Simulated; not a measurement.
# Si4Nb4Ir4, r2SCAN: a self-consistent calculation at fixed positions

Program: an electronic-structure code (development build), plane waves with its own PAW datasets. The cell is a slab in vacuum. It was generated, and needn't be a real material.

## Input

Lengths are in Å, energies in eV and positions fractional. Keys for the starting density, mixing and convergence are left out.

```yaml
crystal:
  lattice:
    - [7.317921, 0.0, 0.0]
    - [-0.00941, -3.829262, 0.0]
    - [0.0, 0.0, 16.023227]
  atoms:
    - { symbol: Si, position: [0.365263, 0.233481, 0.055538] }
    - { symbol: Si, position: [0.865598, 0.778474, 0.075866] }
    - { symbol: Si, position: [0.127264, 0.239073, 0.257407] }
    - { symbol: Si, position: [0.617695, 0.743869, 0.275302] }
    - { symbol: Nb, position: [0.669603, 0.229951, 0.157247] }
    - { symbol: Nb, position: [0.171294, 0.75443, 0.373066] }
    - { symbol: Nb, position: [0.827643, 0.231227, 0.361597] }
    - { symbol: Nb, position: [0.316018, 0.716653, 0.182387] }
    - { symbol: Ir, position: [0.442275, 0.250438, 0.319067] }
    - { symbol: Ir, position: [0.958694, 0.711842, 0.226586] }
    - { symbol: Ir, position: [0.063249, 0.292813, 0.108186] }
    - { symbol: Ir, position: [0.560316, 0.743192, 0.032666] }
kpoints:
  mp_grid: { grid: [3, 5, 1], shift: [0.0, 0.0, 0.0] }
magnetization:
  spin_polarized: false
scf:
  occupations: { method: fermi_dirac }
  lower_state_search: "off"
hamiltonian:
  pseudopotentials: { kind: paw }
  xc: r2scan
basis:
  ecutwfc: 500
```

## Result

- Free energy: -68604.8519 eV per cell, -5717.0710 eV per atom (its zero depends on the PAW datasets)
- Energy extrapolated to zero smearing: -68604.6510 eV per cell
- Valence electrons: 136
- k-points at the start of the run: 8
- Spin: not polarised

Electrons near each atom are the smooth valence density's integral over a sphere (radii in Å: Si 1.40, Nb 1.40, Ir 1.40). The spheres may overlap, only waves up to 11 Å⁻¹ are summed, and the values aren't ionic charges.

| Atom | Electrons |
|---|---|
| Si 1 | 3.70 |
| Si 2 | 3.78 |
| Si 3 | 4.35 |
| Si 4 | 3.82 |
| Nb 5 | 11.24 |
| Nb 6 | 11.09 |
| Nb 7 | 11.03 |
| Nb 8 | 11.34 |
| Ir 9 | 16.10 |
| Ir 10 | 16.41 |
| Ir 11 | 16.28 |
| Ir 12 | 16.08 |

Long-wave Fourier components of the smooth valence density, as its integral over the cell times exp(-iG·r), in electrons:

| h k l | d, Å | Re | Im |
|---|---|---|---|
| 0 0 1 | 16.023 | 26.2 | -96.9 |
| 0 0 2 | 8.012 | -24.2 | -14.0 |
| 1 0 0 | 7.318 | 0.89 | -2.39 |
| 1 0 1 | 6.657 | -10.6 | -1.78 |
| 1 0 -1 | 6.657 | -2.35 | 11.8 |
| 1 0 2 | 5.403 | -7.56 | -0.39 |
| 1 0 -2 | 5.403 | -13.4 | 9.65 |
| 0 0 3 | 5.341 | 12.8 | -15.2 |
| 1 0 3 | 4.314 | -18.9 | 0.35 |
| 1 0 -3 | 4.314 | -17.8 | 2.33 |
| 0 0 4 | 4.006 | -15.7 | -13.6 |
| 0 1 0 | 3.829 | -5.60 | -0.16 |
| 0 1 1 | 3.724 | -7.64 | 12.0 |
| 0 1 -1 | 3.724 | -0.03 | 2.96 |

This state isn't known to be the ground state.
